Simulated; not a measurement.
# Ni4B4Nb4, a composed functional: a self-consistent calculation at fixed positions

Program: an electronic-structure code (development build), plane waves with its own PAW datasets. The cell is a known structure type with other elements put in, then strained and with its atoms displaced. It was generated, and needn't be a real material.

## Input

Lengths are in Å, energies in eV and positions fractional. Keys for the starting density, mixing and convergence are left out.

```yaml
crystal:
  lattice:
    - [5.602348, 0.023286, -0.012258]
    - [0.01367, 3.355514, -0.04384]
    - [-0.014002, -0.085303, 6.424283]
  atoms:
    - { symbol: Ni, position: [0.140328, 0.233369, 0.569421] }
    - { symbol: Ni, position: [0.365099, 0.722425, 0.063786] }
    - { symbol: Ni, position: [0.634854, 0.254486, 0.927622] }
    - { symbol: Ni, position: [0.854941, 0.747695, 0.44523] }
    - { symbol: B, position: [0.746384, 0.279388, 0.639885] }
    - { symbol: B, position: [0.720457, 0.747195, 0.12789] }
    - { symbol: B, position: [0.287139, 0.257174, 0.880827] }
    - { symbol: B, position: [0.229169, 0.75297, 0.372414] }
    - { symbol: Nb, position: [0.053467, 0.262969, 0.18362] }
    - { symbol: Nb, position: [0.472019, 0.730521, 0.681405] }
    - { symbol: Nb, position: [0.531761, 0.248355, 0.329189] }
    - { symbol: Nb, position: [0.975204, 0.74811, 0.828692] }
kpoints:
  mp_grid: { grid: [3, 5, 3], shift: [0.5, 0.0, 0.5] }
magnetization:
  spin_polarized: false
scf:
  occupations: { method: fermi_dirac }
  lower_state_search: "off"
hamiltonian:
  pseudopotentials: { kind: paw }
  xc: { exchange: r2scan, correlation: pbe }
basis:
  ecutwfc: 500
```

## Result

- Free energy: -42262.8815 eV per cell, -3521.9068 eV per atom (its zero depends on the PAW datasets)
- Energy extrapolated to zero smearing: -42262.8185 eV per cell
- Valence electrons: 136
- k-points at the start of the run: 23
- Spin: not polarised

Electrons near each atom are the smooth valence density's integral over a sphere (radii in Å: Ni 1.38, B 1.15, Nb 1.40). The spheres may overlap, only waves up to 11 Å⁻¹ are summed, and the values aren't ionic charges.

| Atom | Electrons |
|---|---|
| Ni 1 | 18.60 |
| Ni 2 | 18.90 |
| Ni 3 | 18.89 |
| Ni 4 | 18.59 |
| B 5 | 3.36 |
| B 6 | 3.16 |
| B 7 | 3.36 |
| B 8 | 3.28 |
| Nb 9 | 11.83 |
| Nb 10 | 11.97 |
| Nb 11 | 11.85 |
| Nb 12 | 11.79 |

Long-wave Fourier components of the smooth valence density, as the integral over the cell of the density times exp(-iG·r), in electrons:

| h k l | d, Å | Re | Im |
|---|---|---|---|
| 0 0 1 | 6.423 | -0.43 | 2.24 |
| 1 0 0 | 5.602 | -2.35 | -1.26 |
| 1 0 -1 | 4.231 | -19.7 | -1.58 |
| 1 0 1 | 4.213 | -23.0 | -1.76 |
| 0 1 0 | 3.355 | -3.59 | -0.14 |
| 0 0 2 | 3.211 | 20.4 | 0.48 |
| 0 1 -1 | 3.006 | -4.90 | -0.44 |
| 0 1 1 | 2.942 | -1.81 | 1.09 |
| 1 1 0 | 2.888 | 1.08 | 0.74 |
| 1 -1 0 | 2.868 | 4.39 | -0.17 |
| 2 0 0 | 2.801 | 8.57 | -2.76 |
| 1 0 -2 | 2.791 | 28.6 | 2.71 |
| 1 0 2 | 2.781 | -28.1 | -0.20 |
| 1 1 -1 | 2.659 | 30.5 | 0.76 |

This state isn't known to be the ground state. Spin polarisation was switched off, and a magnetic state may lie much lower.
